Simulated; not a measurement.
# Ni2F4, PBE: a self-consistent calculation at fixed positions

Program: an electronic-structure code (development build), plane waves with its own PAW datasets. The cell is a known structure type with other elements put in, at an estimated volume. It was generated, and needn't be a real material.

## Input

Lengths are in Å, energies in eV and positions fractional. Keys for the starting density, mixing and convergence are left out.

```yaml
crystal:
  lattice:
    - [4.78461454, 0.0, 0.0]
    - [0.0, 4.78461454, 0.0]
    - [0.0, 0.0, 3.14517439]
  atoms:
    - { symbol: Ni, position: [0.0, 0.0, 0.0], spin: 2.0 }
    - { symbol: Ni, position: [0.5, 0.5, 0.5], spin: -2.0 }
    - { symbol: F, position: [0.304, 0.304, 0.0] }
    - { symbol: F, position: [0.696, 0.696, 0.0] }
    - { symbol: F, position: [0.804, 0.196, 0.5] }
    - { symbol: F, position: [0.196, 0.804, 0.5] }
kpoints:
  mp_grid: { grid: [4, 4, 6], shift: [0.0, 0.0, 0.0] }
magnetization:
  spin_polarized: true
scf:
  occupations: { method: fermi_dirac }
hamiltonian:
  pseudopotentials: { kind: paw }
  xc: pbe
basis:
  ecutwfc: 420
```

## Result

- Free energy: -14912.0237 eV per cell, -2485.3373 eV per atom (its zero depends on the PAW datasets)
- Energy extrapolated to zero smearing: -14912.0231 eV per cell
- Valence electrons: 64
- k-points at the start of the run: 28
- Spin: collinear
- Total spin moment of the cell: about 0.0 μB

Electrons near each atom are the smooth valence density's integral over a sphere (radii in Å: Ni 1.38, F 0.96). The spheres may overlap, only waves up to 11 Å⁻¹ are summed, and the values aren't ionic charges. The spin moments are the program's own, from other spheres that don't overlap.

| Atom | Electrons | Spin moment, μB |
|---|---|---|
| Ni 1 | 17.36 | 1.62 |
| Ni 2 | 17.36 | -1.62 |
| F 3 | 6.71 | -0.04 |
| F 4 | 6.71 | -0.04 |
| F 5 | 6.71 | 0.04 |
| F 6 | 6.71 | 0.04 |

Long-wave Fourier components of the smooth valence density, as its integral over the cell times exp(-iG·r), in electrons:

| h k l | d, Å | Re | Im |
|---|---|---|---|
| 1 1 0 | 3.383 | 30.6 | 0.00 |
| 1 -1 0 | 3.383 | 30.6 | 0.00 |
| 0 1 1 | 2.628 | 18.4 | 0.00 |
| 0 1 -1 | 2.628 | 18.4 | 0.00 |
| 1 0 1 | 2.628 | 18.4 | 0.00 |
| 1 0 -1 | 2.628 | 18.4 | 0.00 |
| 0 2 0 | 2.392 | 9.24 | 0.00 |
| 2 0 0 | 2.392 | 9.24 | 0.00 |
| 1 1 1 | 2.304 | -16.2 | 0.00 |
| 1 1 -1 | 2.304 | -16.2 | 0.00 |
| 1 -1 1 | 2.304 | 16.2 | 0.00 |
| 1 -1 -1 | 2.304 | 16.2 | 0.00 |
| 1 2 0 | 2.140 | 10.1 | 0.00 |
| 1 -2 0 | 2.140 | -10.1 | 0.00 |

This state isn't known to be the ground state.
